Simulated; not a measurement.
# Gd8, PBE: a self-consistent calculation at fixed positions

Program: an electronic-structure code (development build), plane waves with its own PAW datasets. The cell is strained, with displaced atoms. It was generated, and needn't be a real material.

## Input

Lengths are in Å, energies in eV and positions fractional. Keys for the starting density, mixing and convergence are left out.

```yaml
crystal:
  lattice:
    - [5.466039, 3.226423, -0.023331]
    - [-3.567332, 6.320007, 0.076877]
    - [3.575734, 0.07544, 5.764693]
  atoms:
    - { symbol: Gd, position: [0.085135, 0.303723, 0.241053], spin: 7.0 }
    - { symbol: Gd, position: [0.057561, 0.809573, 0.253393], spin: -7.0 }
    - { symbol: Gd, position: [0.568767, 0.05928, 0.250343], spin: 7.0 }
    - { symbol: Gd, position: [0.599205, 0.574477, 0.302877], spin: -7.0 }
    - { symbol: Gd, position: [0.460899, 0.414024, 0.714262], spin: 7.0 }
    - { symbol: Gd, position: [0.514379, 0.87111, 0.760133], spin: -7.0 }
    - { symbol: Gd, position: [0.980934, 0.208983, 0.760283], spin: 7.0 }
    - { symbol: Gd, position: [0.927608, 0.671852, 0.7857], spin: -7.0 }
kpoints:
  mp_grid: { grid: [3, 3, 3], shift: [0.5, 0.5, 0.5] }
magnetization:
  spin_polarized: true
scf:
  occupations: { method: fermi_dirac, width: 0.0323 }
hamiltonian:
  pseudopotentials: { kind: paw }
  xc: pbe
basis:
  ecutwfc: 420
```

## Result

- Free energy: -74656.4564 eV per cell, -9332.0571 eV per atom (its zero depends on the PAW datasets)
- Energy extrapolated to zero smearing: -74656.4299 eV per cell
- Valence electrons: 144
- k-points at the start of the run: 14
- Spin: collinear
- Total spin moment of the cell: about -0.1 μB

Electrons near each atom are the smooth valence density's integral over a sphere (radii in Å: Gd 1.40). The spheres may overlap, only waves up to 11 Å⁻¹ are summed, and the values aren't ionic charges. The spin moments are the program's own, from other spheres that don't overlap.

| Atom | Electrons | Spin moment, μB |
|---|---|---|
| Gd 1 | 15.70 | 7.22 |
| Gd 2 | 15.73 | -7.23 |
| Gd 3 | 15.75 | 7.19 |
| Gd 4 | 15.82 | -7.17 |
| Gd 5 | 15.80 | 7.13 |
| Gd 6 | 15.82 | -7.16 |
| Gd 7 | 15.72 | 7.23 |
| Gd 8 | 15.78 | -7.15 |

Long-wave Fourier components of the smooth valence density, as its integral over the cell times exp(-iG·r), in electrons:

| h k l | d, Å | Re | Im |
|---|---|---|---|
| 0 1 0 | 6.966 | -4.98 | 3.22 |
| 0 0 1 | 5.795 | -2.52 | 0.07 |
| 1 0 0 | 5.584 | -0.05 | 8.22 |
| 1 0 1 | 5.548 | 6.34 | -3.56 |
| 0 1 -1 | 5.233 | 7.00 | 8.08 |
| 1 1 0 | 4.714 | -11.3 | -5.13 |
| 1 -1 1 | 4.618 | -16.4 | 4.88 |
| 1 1 1 | 4.107 | -3.49 | -0.35 |
| 1 -1 0 | 4.070 | 8.23 | 4.77 |
| 0 1 1 | 3.944 | 4.33 | -5.06 |
| 0 2 0 | 3.483 | -13.8 | 4.42 |
| 0 2 -1 | 3.441 | 2.05 | 8.26 |
| 1 1 -1 | 3.329 | -9.80 | 2.70 |
| 1 0 -1 | 3.311 | 11.2 | 1.61 |

A later search on this cell and these settings reached a state 5.3 meV per atom lower, so the state above isn't the ground state.
